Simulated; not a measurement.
# K2F6RhNa, a composed functional: a self-consistent calculation at fixed positions

Program: an electronic-structure code (development build), plane waves with its own PAW datasets. The cell is strained, with displaced atoms. It was generated, and needn't be a real material.

## Input

Lengths are in Å, energies in eV and positions fractional. Keys for the starting density, mixing and convergence are left out.

```yaml
crystal:
  lattice:
    - [0.17571, 4.101953, 3.903317]
    - [4.372814, -0.070036, 4.149063]
    - [4.289804, 4.264689, 0.012973]
  atoms:
    - { symbol: K, position: [0.253955, 0.231491, 0.274285] }
    - { symbol: K, position: [0.717407, 0.764421, 0.757369] }
    - { symbol: F, position: [0.75704, 0.238088, 0.234817] }
    - { symbol: F, position: [0.250076, 0.759073, 0.263647] }
    - { symbol: F, position: [0.229977, 0.7698, 0.755696] }
    - { symbol: F, position: [0.763642, 0.229045, 0.765297] }
    - { symbol: F, position: [0.259118, 0.221094, 0.745371] }
    - { symbol: F, position: [0.751863, 0.771652, 0.244551] }
    - { symbol: Rh, position: [0.997533, 0.988912, 0.002501] }
    - { symbol: Na, position: [0.463531, 0.517912, 0.501921] }
kpoints:
  mp_grid: { grid: [4, 4, 4], shift: [0.5, 0.0, 0.5] }
magnetization:
  spin_polarized: false
scf:
  occupations: { method: cold, width: 0.1538 }
  lower_state_search: "off"
hamiltonian:
  pseudopotentials: { kind: paw }
  xc: { exchange: { b88: 0.53, rpbe: 0.47 }, correlation: pbe }
basis:
  ecutwfc: 420
```

## Result

- Free energy: -15855.3093 eV per cell, -1585.5309 eV per atom (its zero depends on the PAW datasets)
- Energy extrapolated to zero smearing: -15855.3093 eV per cell
- Valence electrons: 86
- k-points at the start of the run: 32
- Spin: not polarised

Electrons near each atom are the smooth valence density's integral over a sphere (radii in Å: K 1.40, F 0.96, Rh 1.40, Na 1.40). The spheres may overlap, only waves up to 11 Å⁻¹ are summed, and the values aren't ionic charges.

| Atom | Electrons |
|---|---|
| K 1 | 7.83 |
| K 2 | 7.83 |
| F 3 | 6.70 |
| F 4 | 6.71 |
| F 5 | 6.73 |
| F 6 | 6.70 |
| F 7 | 6.74 |
| F 8 | 6.78 |
| Rh 9 | 16.68 |
| Na 10 | 8.87 |

Long-wave Fourier components of the smooth valence density, as its integral over the cell times exp(-iG·r), in electrons:

| h k l | d, Å | Re | Im |
|---|---|---|---|
| 0 1 0 | 4.957 | 12.1 | 1.90 |
| 1 1 1 | 4.838 | 9.07 | 0.21 |
| 0 0 1 | 4.819 | 6.21 | -0.05 |
| 1 0 0 | 4.572 | 5.80 | -1.68 |
| 0 1 1 | 4.236 | 20.1 | 0.83 |
| 1 0 1 | 4.212 | 20.2 | 4.26 |
| 1 1 0 | 4.009 | 20.0 | 0.91 |
| 1 1 2 | 3.024 | 16.5 | 2.04 |
| 1 2 1 | 3.009 | 16.7 | 0.24 |
| 0 1 -1 | 2.991 | 16.2 | -0.56 |
| 1 -1 0 | 2.951 | 15.5 | 1.96 |
| 2 1 1 | 2.824 | 14.9 | 6.44 |
| 1 0 -1 | 2.824 | 15.1 | 4.77 |
| 1 2 2 | 2.590 | 1.89 | 1.54 |

This state isn't known to be the ground state.
